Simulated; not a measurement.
# Se2, PBE: a self-consistent calculation at fixed positions

Program: an electronic-structure code (development build), plane waves with its own PAW datasets. The system is an isolated atom, molecule or cluster in a periodic box.

## Input

Lengths are in Å, energies in eV and positions fractional. Keys for the starting density, mixing and convergence are left out.

```yaml
crystal:
  lattice:
    - [12.813321, 0.0, 0.0]
    - [0.0, 12.371042, 0.0]
    - [0.0, 0.0, 10.593027]
  atoms:
    - { symbol: Se, position: [0.337875, 0.33661, 0.910339] }
    - { symbol: Se, position: [0.451748, 0.414997, 0.128245] }
kpoints:
  mp_grid: { grid: [1, 1, 1], shift: [0.0, 0.0, 0.0] }
magnetization:
  spin_polarized: false
scf:
  occupations: { method: fermi_dirac }
  lower_state_search: "off"
hamiltonian:
  pseudopotentials: { kind: paw }
  xc: pbe
basis:
  ecutwfc: 420
```

## Result

- Free energy: -10934.7097 eV per cell, -5467.3548 eV per atom (its zero depends on the PAW datasets)
- Energy extrapolated to zero smearing: -10934.5706 eV per cell
- Valence electrons: 32
- k-points at the start of the run: 1
- Spin: not polarised

Electrons near each atom are the smooth valence density's integral over a sphere (radii in Å: Se 1.40). The spheres may overlap, only waves up to 11 Å⁻¹ are summed, and the values aren't ionic charges.

| Atom | Electrons |
|---|---|
| Se 1 | 14.46 |
| Se 2 | 14.46 |

Long-wave Fourier components of the smooth valence density, as its integral over the cell times exp(-iG·r), in electrons:

| h k l | d, Å | Re | Im |
|---|---|---|---|
| 1 0 0 | 12.813 | -23.0 | -17.9 |
| 0 1 0 | 12.371 | -21.4 | -21.2 |
| 0 0 1 | 10.593 | 23.7 | -2.89 |
| 1 1 0 | 8.900 | 3.23 | 24.8 |
| 1 -1 0 | 8.900 | 29.8 | -3.58 |
| 1 0 1 | 8.164 | -13.1 | -7.85 |
| 1 0 -1 | 8.164 | -20.1 | -20.0 |
| 0 1 1 | 8.046 | -14.2 | -11.0 |
| 0 1 -1 | 8.046 | -16.8 | -21.3 |
| 1 1 1 | 6.814 | 2.06 | 8.04 |
| 1 1 -1 | 6.814 | 0.24 | 29.0 |
| 1 -1 1 | 6.814 | 19.9 | -4.88 |
| 1 -1 -1 | 6.814 | 24.5 | 0.04 |
| 2 0 0 | 6.407 | 5.37 | 21.2 |

This state isn't known to be the ground state.
